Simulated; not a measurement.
# GeMn3, HSE06: a self-consistent calculation at fixed positions

Program: an electronic-structure code (development build), plane waves with its own PAW datasets. The cell is strained, with displaced atoms. It was generated, and needn't be a real material.

## Input

Lengths are in Å, energies in eV and positions fractional. Keys for the starting density, mixing and convergence are left out.

```yaml
crystal:
  lattice:
    - [3.790999, -0.024942, -0.029829]
    - [-0.024942, 3.971262, 0.167227]
    - [-0.029829, 0.167227, 3.857806]
  atoms:
    - { symbol: Ge, position: [0.989647, 0.026846, 0.99915] }
    - { symbol: Mn, position: [0.974929, 0.536409, 0.516009], spin: 4.5 }
    - { symbol: Mn, position: [0.466466, 0.98322, 0.491177], spin: -4.5 }
    - { symbol: Mn, position: [0.479618, 0.479556, 0.971797], spin: 4.5 }
kpoints:
  mp_grid: { grid: [3, 3, 3], shift: [0, 0, 0] }
magnetization:
  spin_polarized: true
scf:
  occupations: { method: fermi_dirac }
hamiltonian:
  pseudopotentials: { kind: paw }
  xc: hse06
basis:
  ecutwfc: 420
```

## Result

The hybrid ran on the mesh above. Its free energy and density were then corrected to a 5×5×5 mesh, by adding the change that a PBE run showed between the two meshes.

- Free energy: -15989.7116 eV per cell, -3997.4279 eV per atom (its zero depends on the PAW datasets)
- Valence electrons: 59
- k-points at the start of the run: 14
- Spin: collinear
- Total spin moment of the cell: about 4.2 μB

Electrons near each atom are the smooth valence density's integral over a sphere (radii in Å: Ge 1.40, Mn 1.40). The spheres may overlap, only waves up to 11 Å⁻¹ are summed, and the values aren't ionic charges. The spin moments are the program's own, from other spheres that don't overlap.

| Atom | Electrons | Spin moment, μB |
|---|---|---|
| Ge 1 | 13.25 | 0.00 |
| Mn 2 | 14.38 | 3.98 |
| Mn 3 | 14.43 | -3.92 |
| Mn 4 | 14.38 | 3.98 |

Long-wave Fourier components of the smooth valence density, as the integral over the cell of the density times exp(-iG·r), in electrons:

| h k l | d, Å | Re | Im |
|---|---|---|---|
| 0 1 0 | 3.960 | -0.60 | 0.57 |
| 0 0 1 | 3.847 | -0.94 | 2.68 |
| 1 0 0 | 3.791 | -0.63 | -1.41 |
| 0 1 1 | 2.885 | -0.64 | -9.52 |
| 1 -1 0 | 2.755 | 0.01 | -2.60 |
| 1 1 0 | 2.722 | -0.37 | -0.80 |
| 1 0 -1 | 2.720 | -0.32 | 0.05 |
| 1 0 1 | 2.680 | -0.43 | -0.27 |
| 0 1 -1 | 2.649 | -0.69 | -2.80 |
| 1 -1 -1 | 2.318 | 32.6 | 4.77 |
| 1 1 1 | 2.274 | 31.8 | 4.37 |
| 1 1 -1 | 2.174 | 31.7 | 2.13 |
| 1 -1 1 | 2.169 | 31.2 | 6.82 |
| 0 2 0 | 1.980 | 27.8 | -2.22 |

This state isn't known to be the ground state. The atoms' spin moments are those before the correction to the finer mesh.
